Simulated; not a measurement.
# H2BaGa2, a composed functional: a self-consistent calculation at fixed positions

Program: an electronic-structure code (development build), plane waves with its own PAW datasets. The cell matches entry 4123998 of the Crystallography Open Database, at 1.048 times its volume per atom.

## Input

Lengths are in Å, energies in eV and positions fractional. Keys for the starting density, mixing and convergence are left out.

```yaml
crystal:
  lattice:
    - [2.299895, 3.983533, 0.0]
    - [-2.299895, 3.983533, 0.0]
    - [0.0, 0.0, 4.976115]
  atoms:
    - { symbol: H, position: [0.3333, 0.3334, 0.1232] }
    - { symbol: H, position: [0.6667, 0.6666, 0.8768] }
    - { symbol: Ba, position: [0.0, 0.0, 0.0] }
    - { symbol: Ga, position: [0.3333, 0.3334, 0.468] }
    - { symbol: Ga, position: [0.6667, 0.6666, 0.532] }
kpoints:
  mp_grid: { grid: [3, 3, 2], shift: [0, 0, 0] }
magnetization:
  spin_polarized: false
scf:
  occupations: { method: fermi_dirac }
hamiltonian:
  pseudopotentials: { kind: paw }
  xc: { preset: r2scan0, exx: 0.152 }
basis:
  ecutwfc: 500
```

## Result

The hybrid ran on the mesh above. Its free energy and density were then corrected to a 5×5×4 mesh, by adding the change that an r2SCAN run showed between the two meshes.

- Free energy: -13578.2898 eV per cell, -2715.6580 eV per atom (its zero depends on the PAW datasets)
- Valence electrons: 38
- k-points at the start of the run: 8
- Spin: not polarised

Electrons near each atom are the smooth valence density's integral over a sphere (radii in Å: H 0.66, Ba 1.40, Ga 1.40). The spheres may overlap, only waves up to 11 Å⁻¹ are summed, and the values aren't ionic charges.

| Atom | Electrons |
|---|---|
| H 1 | 0.67 |
| H 2 | 0.67 |
| Ba 3 | 7.33 |
| Ga 4 | 12.07 |
| Ga 5 | 12.07 |

Long-wave Fourier components of the smooth valence density, as its integral over the cell times exp(-iG·r), in electrons:

| h k l | d, Å | Re | Im |
|---|---|---|---|
| 0 0 1 | 4.976 | -14.3 | 0.00 |
| 0 1 0 | 3.983 | -6.13 | 0.00 |
| 1 0 0 | 3.983 | -6.12 | 0.00 |
| 1 1 0 | 3.983 | -6.12 | 0.00 |
| 0 1 1 | 3.110 | 8.06 | 0.00 |
| 0 1 -1 | 3.110 | 16.3 | 0.00 |
| 1 0 1 | 3.110 | 8.04 | 0.00 |
| 1 0 -1 | 3.110 | 16.3 | 0.00 |
| 1 1 1 | 3.110 | 16.3 | 0.00 |
| 1 1 -1 | 3.110 | 8.04 | 0.00 |
| 0 0 2 | 2.488 | 17.3 | 0.00 |
| 1 2 0 | 2.300 | 18.1 | 0.00 |
| 1 -1 0 | 2.300 | 18.1 | 0.00 |
| 2 1 0 | 2.300 | 18.1 | 0.00 |

This state isn't known to be the ground state.
